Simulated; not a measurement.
# Au4Si4Ce2, PBE: a self-consistent calculation at fixed positions

Program: an electronic-structure code (development build), plane waves with its own PAW datasets. The cell matches entry 1510380 of the Crystallography Open Database, at 1.048 times its volume per atom.

## Input

Lengths are in Å, energies in eV and positions fractional. Keys for the starting density, mixing and convergence are left out.

```yaml
crystal:
  lattice:
    - [-2.18424957, 2.18424957, 5.18653247]
    - [4.36849914, -4.36849914, 10.37306495]
    - [2.18424957, 2.18424957, -5.18653247]
  atoms:
    - { symbol: Au, position: [0.75, 0.125, 0.5], spin: 0.0 }
    - { symbol: Au, position: [0.75, 0.625, 0.5], spin: 0.0 }
    - { symbol: Au, position: [0.25, 0.375, 0.5], spin: 0.0 }
    - { symbol: Au, position: [0.25, 0.875, 0.5], spin: 0.0 }
    - { symbol: Si, position: [0.3877, 0.19385, 0.0], spin: 0.0 }
    - { symbol: Si, position: [0.3877, 0.69385, 0.0], spin: 0.0 }
    - { symbol: Si, position: [0.6123, 0.30615, 0.0], spin: 0.0 }
    - { symbol: Si, position: [0.6123, 0.80615, 0.0], spin: 0.0 }
    - { symbol: Ce, position: [0.0, 0.0, 0.0], spin: 1.0 }
    - { symbol: Ce, position: [0.0, 0.5, 0.0], spin: 1.0 }
kpoints:
  mp_grid: { grid: [5, 3, 6], shift: [0.5, 0.0, 0.5] }
magnetization:
  spin_polarized: true
scf:
  occupations: { method: fermi_dirac }
hamiltonian:
  pseudopotentials: { kind: paw }
  xc: pbe
basis:
  ecutwfc: 420
```

## Result

- Free energy: -68297.8173 eV per cell, -6829.7817 eV per atom (its zero depends on the PAW datasets)
- Energy extrapolated to zero smearing: -68297.5963 eV per cell
- Valence electrons: 116
- k-points at the start of the run: 45
- Spin: collinear
- Total spin moment of the cell: about 1.6 μB

Electrons near each atom are the smooth valence density's integral over a sphere (radii in Å: Au 1.40, Si 1.40, Ce 1.40). The spheres may overlap, only waves up to 11 Å⁻¹ are summed, and the values aren't ionic charges. The spin moments are the program's own, from other spheres that don't overlap.

| Atom | Electrons | Spin moment, μB |
|---|---|---|
| Au 1 | 17.96 | 0.00 |
| Au 2 | 17.96 | 0.00 |
| Au 3 | 17.96 | 0.00 |
| Au 4 | 17.96 | 0.00 |
| Si 5 | 3.48 | 0.00 |
| Si 6 | 3.48 | 0.00 |
| Si 7 | 3.48 | 0.00 |
| Si 8 | 3.48 | 0.00 |
| Ce 9 | 9.26 | 0.76 |
| Ce 10 | 9.26 | 0.76 |

Long-wave Fourier components of the smooth valence density, as its integral over the cell times exp(-iG·r), in electrons:

| h k l | d, Å | Re | Im |
|---|---|---|---|
| 1 2 -1 | 5.186 | -45.3 | 0.00 |
| 0 2 0 | 4.026 | 7.48 | 0.00 |
| 0 2 -1 | 4.026 | 7.48 | 0.00 |
| 1 0 0 | 4.026 | 7.48 | 0.00 |
| 1 0 -1 | 4.026 | 7.48 | 0.00 |
| 0 0 1 | 3.089 | -34.0 | 0.00 |
| 1 -2 0 | 3.089 | -34.0 | 0.00 |
| 1 4 -1 | 2.711 | 8.96 | 0.00 |
| 1 4 -2 | 2.711 | 8.96 | 0.00 |
| 2 2 -1 | 2.711 | 8.95 | 0.00 |
| 2 2 -2 | 2.711 | 8.96 | 0.00 |
| 0 4 -1 | 2.654 | 49.1 | 0.00 |
| 1 2 0 | 2.654 | 49.1 | 0.00 |
| 1 2 -2 | 2.654 | 49.1 | 0.00 |

This state isn't known to be the ground state. An open f shell has many self-consistent states, and a run often ends in a higher one.
